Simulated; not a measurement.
# Cr2As2Mo2F2, r2SCAN +U: a self-consistent calculation at fixed positions

Program: an electronic-structure code (development build), plane waves with its own PAW datasets. The cell is a known structure type with other elements put in, at an estimated volume. It was generated, and needn't be a real material.

## Input

Lengths are in Å, energies in eV and positions fractional. Keys for the starting density, mixing and convergence are left out.

```yaml
crystal:
  lattice:
    - [3.80832865, 0.0, 0.0]
    - [0.0, 3.80832865, 0.0]
    - [0.0, 0.0, 8.39198539]
  atoms:
    - { symbol: Cr, position: [0.5, 0.0, 0.34531] }
    - { symbol: Cr, position: [0.0, 0.5, 0.65469] }
    - { symbol: As, position: [0.0, 0.5, 0.1684] }
    - { symbol: As, position: [0.5, 0.0, 0.8316] }
    - { symbol: Mo, position: [0.0, 0.0, 0.0] }
    - { symbol: Mo, position: [0.5, 0.5, 0.0] }
    - { symbol: F, position: [0.5, 0.5, 0.5] }
    - { symbol: F, position: [0.0, 0.0, 0.5] }
kpoints:
  mp_grid: { grid: [5, 5, 2], shift: [0.5, 0.5, 0.0] }
magnetization:
  spin_polarized: true
scf:
  occupations: { method: cold, width: 0.0953 }
hamiltonian:
  pseudopotentials: { kind: paw }
  xc: r2scan
  hubbard:
    projectors: atomic
    sites:
      - { species: Cr, l: d, u_eff: 3.67 }
      - { species: Mo, l: d, u_eff: 1.34 }
basis:
  ecutwfc: 500
```

## Result

- Free energy: -28042.6999 eV per cell, -3505.3375 eV per atom (its zero depends on the PAW datasets)
- Energy extrapolated to zero smearing: -28042.7003 eV per cell
- Valence electrons: 100
- k-points at the start of the run: 12
- Spin: collinear
- Total spin moment of the cell: about 7.8 μB

Electrons near each atom are the smooth valence density's integral over a sphere (radii in Å: Cr 1.40, As 1.40, Mo 1.40, F 0.96). The spheres may overlap, only waves up to 11 Å⁻¹ are summed, and the values aren't ionic charges. The spin moments are the program's own, from other spheres that don't overlap.

| Atom | Electrons | Spin moment, μB |
|---|---|---|
| Cr 1 | 12.80 | 3.75 |
| Cr 2 | 12.80 | 3.75 |
| As 3 | 14.82 | -0.09 |
| As 4 | 14.82 | -0.09 |
| Mo 5 | 13.32 | -0.32 |
| Mo 6 | 13.32 | -0.32 |
| F 7 | 6.74 | 0.01 |
| F 8 | 6.74 | 0.01 |

Long-wave Fourier components of the smooth valence density, as its integral over the cell times exp(-iG·r), in electrons:

| h k l | d, Å | Re | Im |
|---|---|---|---|
| 0 0 1 | 8.392 | 11.1 | 0.00 |
| 0 0 2 | 4.196 | 12.2 | 0.00 |
| 0 1 1 | 3.468 | 0.00 | 2.23 |
| 0 1 -1 | 3.468 | 0.00 | -2.23 |
| 1 0 1 | 3.468 | 0.00 | -2.23 |
| 1 0 -1 | 3.468 | 0.00 | 2.23 |
| 0 1 2 | 2.820 | 0.00 | 33.4 |
| 0 1 -2 | 2.820 | 0.00 | -33.4 |
| 1 0 2 | 2.820 | 0.00 | -33.4 |
| 1 0 -2 | 2.820 | 0.00 | 33.4 |
| 0 0 3 | 2.797 | 2.17 | 0.00 |
| 1 1 0 | 2.693 | -12.2 | 0.00 |
| 1 -1 0 | 2.693 | -12.2 | 0.00 |
| 1 1 1 | 2.564 | 3.56 | 0.00 |

This state isn't known to be the ground state.
